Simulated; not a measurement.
# Er2Si4, r2SCAN: a self-consistent calculation at fixed positions

Program: an electronic-structure code (development build), plane waves with its own PAW datasets. The cell is a known structure type with other elements put in, at an estimated volume. It was generated, and needn't be a real material.

## Input

Lengths are in Å, energies in eV and positions fractional. Keys for the starting density, mixing and convergence are left out.

```yaml
crystal:
  lattice:
    - [0.0, 4.84331351, 0.0]
    - [4.84331351, 0.0, 0.0]
    - [2.42165675, 2.42165675, -6.01411538]
  atoms:
    - { symbol: Er, position: [0.125, 0.875, 0.25] }
    - { symbol: Er, position: [0.875, 0.125, 0.75] }
    - { symbol: Si, position: [0.9118, 0.6618, 0.6764] }
    - { symbol: Si, position: [0.6618, 0.9118, 0.1764] }
    - { symbol: Si, position: [0.0882, 0.3382, 0.3236] }
    - { symbol: Si, position: [0.3382, 0.0882, 0.8236] }
kpoints:
  mp_grid: { grid: [4, 4, 3], shift: [0.5, 0.5, 0.5] }
magnetization:
  spin_polarized: false
scf:
  occupations: { method: methfessel_paxton, width: 0.0431 }
hamiltonian:
  pseudopotentials: { kind: paw }
  xc: r2scan
basis:
  ecutwfc: 500
```

## Result

- Free energy: -26740.9858 eV per cell, -4456.8310 eV per atom (its zero depends on the PAW datasets)
- Energy extrapolated to zero smearing: -26740.9835 eV per cell
- Valence electrons: 60
- k-points at the start of the run: 24 (the crystal's symmetry wasn't imposed)
- Spin: not polarised

Electrons near each atom are the smooth valence density's integral over a sphere (radii in Å: Er 1.40, Si 1.40). The spheres may overlap, only waves up to 11 Å⁻¹ are summed, and the values aren't ionic charges.

| Atom | Electrons |
|---|---|
| Er 1 | 20.70 |
| Er 2 | 20.70 |
| Si 3 | 3.30 |
| Si 4 | 3.29 |
| Si 5 | 3.30 |
| Si 6 | 3.29 |

Long-wave Fourier components of the smooth valence density, as its integral over the cell times exp(-iG·r), in electrons:

| h k l | d, Å | Re | Im |
|---|---|---|---|
| 0 1 0 | 4.493 | 26.7 | 0.00 |
| 1 0 0 | 4.493 | 26.7 | 0.00 |
| 0 1 1 | 4.493 | 26.7 | 0.00 |
| 1 0 1 | 4.493 | -26.7 | 0.00 |
| 0 1 -1 | 3.088 | -18.8 | 0.00 |
| 1 0 -1 | 3.088 | 18.8 | 0.00 |
| 0 1 2 | 3.088 | -18.8 | 0.00 |
| 1 0 2 | 3.088 | -18.8 | 0.00 |
| 0 0 2 | 3.007 | -31.3 | 0.00 |
| 1 1 0 | 2.976 | 25.4 | 0.00 |
| 1 -1 1 | 2.976 | -25.4 | 0.00 |
| 1 -1 -1 | 2.976 | 25.4 | 0.00 |
| 1 1 2 | 2.976 | -25.4 | 0.00 |
| 0 2 1 | 2.422 | 26.4 | 0.00 |

This state isn't known to be the ground state.
